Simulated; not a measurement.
# Ti6Ir2, PBE: a self-consistent calculation at fixed positions

Program: an electronic-structure code (development build), plane waves with its own PAW datasets. The cell is disordered. It was generated, and needn't be a real material.

## Input

Lengths are in Å, energies in eV and positions fractional. Keys for the starting density, mixing and convergence are left out.

```yaml
crystal:
  lattice:
    - [5.081222, 0.771132, 1.337051]
    - [-0.913049, 5.404468, -0.342622]
    - [-0.633577, 0.945581, 4.37444]
  atoms:
    - { symbol: Ti, position: [0.376951, 0.279569, 0.579195] }
    - { symbol: Ti, position: [0.96106, 0.790733, 0.361568] }
    - { symbol: Ti, position: [0.150615, 0.474846, 0.029288] }
    - { symbol: Ti, position: [0.614836, 0.588057, 0.107937] }
    - { symbol: Ti, position: [0.430743, 0.804304, 0.623441] }
    - { symbol: Ti, position: [0.874882, 0.32415, 0.557652] }
    - { symbol: Ir, position: [0.781253, 0.165444, 0.104354] }
    - { symbol: Ir, position: [0.341906, 0.064011, 0.127349] }
kpoints:
  mp_grid: { grid: [4, 4, 4], shift: [0.5, 0.0, 0.0] }
magnetization:
  spin_polarized: false
scf:
  occupations: { method: fermi_dirac }
  lower_state_search: "off"
hamiltonian:
  pseudopotentials: { kind: paw }
  xc: pbe
basis:
  ecutwfc: 420
```

## Result

- Free energy: -38867.2576 eV per cell, -4858.4072 eV per atom (its zero depends on the PAW datasets)
- Energy extrapolated to zero smearing: -38867.0847 eV per cell
- Valence electrons: 106
- k-points at the start of the run: 32
- Spin: not polarised

Electrons near each atom are the smooth valence density's integral over a sphere (radii in Å: Ti 1.40, Ir 1.40). The spheres may overlap, only waves up to 11 Å⁻¹ are summed, and the values aren't ionic charges.

| Atom | Electrons |
|---|---|
| Ti 1 | 11.32 |
| Ti 2 | 11.24 |
| Ti 3 | 11.44 |
| Ti 4 | 11.19 |
| Ti 5 | 11.10 |
| Ti 6 | 11.36 |
| Ir 7 | 16.45 |
| Ir 8 | 16.41 |

Long-wave Fourier components of the smooth valence density, as the integral over the cell of the density times exp(-iG·r), in electrons:

| h k l | d, Å | Re | Im |
|---|---|---|---|
| 0 1 0 | 5.404 | 1.24 | -13.8 |
| 1 0 0 | 5.250 | -6.04 | -1.20 |
| 0 0 1 | 4.407 | 6.40 | -17.9 |
| 1 -1 0 | 3.877 | -9.61 | -1.30 |
| 0 1 1 | 3.752 | 0.39 | -13.0 |
| 1 1 0 | 3.663 | -3.28 | -5.74 |
| 1 0 1 | 3.651 | 4.21 | -5.45 |
| 1 1 1 | 3.185 | 4.09 | -0.90 |
| 0 1 -1 | 3.155 | -0.54 | 1.22 |
| 1 0 -1 | 3.154 | -8.71 | 6.19 |
| 1 -1 -1 | 2.935 | 7.78 | 9.65 |
| 1 -1 1 | 2.887 | -11.6 | 1.83 |
| 0 2 0 | 2.702 | -9.89 | -2.69 |
| 2 0 0 | 2.625 | -2.58 | 19.7 |

This state isn't known to be the ground state.
